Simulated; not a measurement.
# LaCuSi3, a composed functional: a self-consistent calculation at fixed positions

Program: an electronic-structure code (development build), plane waves with its own PAW datasets. The cell is a known structure type with other elements put in, then strained and with its atoms displaced. It was generated, and needn't be a real material.

## Input

Lengths are in Å, energies in eV and positions fractional. Keys for the starting density, mixing and convergence are left out.

```yaml
crystal:
  lattice:
    - [0.132702, 4.111792, 0.015344]
    - [4.210628, 0.132702, -0.025892]
    - [2.203242, 2.103535, -5.089739]
  atoms:
    - { symbol: La, position: [0.141489, 0.111318, 0.71603] }
    - { symbol: Cu, position: [0.538511, 0.503383, 0.964501] }
    - { symbol: Si, position: [0.895354, 0.374394, 0.220258] }
    - { symbol: Si, position: [0.400078, 0.861508, 0.214141] }
    - { symbol: Si, position: [0.764615, 0.755359, 0.512707] }
kpoints:
  mp_grid: { grid: [3, 3, 2], shift: [0, 0, 0] }
magnetization:
  spin_polarized: false
scf:
  occupations: { method: fermi_dirac }
hamiltonian:
  pseudopotentials: { kind: paw }
  xc:
    exchange: pbe
    correlation: pbe
    exx: { coeff: 0.203, omega: 0.275 }
basis:
  ecutwfc: 420
```

## Result

The hybrid ran on the mesh above. Its free energy and density were then corrected to a 5×5×4 mesh, by adding the change that a PBE run showed between the two meshes.

- Free energy: -14788.1089 eV per cell, -2957.6218 eV per atom (its zero depends on the PAW datasets)
- Valence electrons: 42
- k-points at the start of the run: 10
- Spin: not polarised

Electrons near each atom are the smooth valence density's integral over a sphere (radii in Å: La 1.40, Cu 1.40, Si 1.40). The spheres may overlap, only waves up to 11 Å⁻¹ are summed, and the values aren't ionic charges.

| Atom | Electrons |
|---|---|
| La 1 | 8.28 |
| Cu 2 | 19.01 |
| Si 3 | 3.38 |
| Si 4 | 3.36 |
| Si 5 | 3.56 |

Long-wave Fourier components of the smooth valence density, as its integral over the cell times exp(-iG·r), in electrons:

| h k l | d, Å | Re | Im |
|---|---|---|---|
| 0 0 1 | 5.084 | 13.6 | 6.24 |
| 0 1 1 | 3.902 | -13.2 | 0.20 |
| 0 1 0 | 3.868 | -11.7 | -1.37 |
| 1 0 0 | 3.817 | -11.8 | 1.35 |
| 1 0 1 | 3.796 | -12.8 | 2.86 |
| 1 1 1 | 3.036 | 17.5 | -0.29 |
| 1 -1 0 | 2.848 | 16.5 | -3.50 |
| 0 1 2 | 2.655 | -15.3 | -4.18 |
| 1 0 -1 | 2.624 | -15.0 | 4.07 |
| 0 1 -1 | 2.622 | -15.6 | 0.78 |
| 1 1 2 | 2.610 | 11.2 | 6.61 |
| 1 0 2 | 2.603 | -15.8 | -0.80 |
| 1 1 0 | 2.603 | 12.3 | -7.69 |
| 0 0 2 | 2.542 | 9.18 | 4.13 |

This state isn't known to be the ground state.
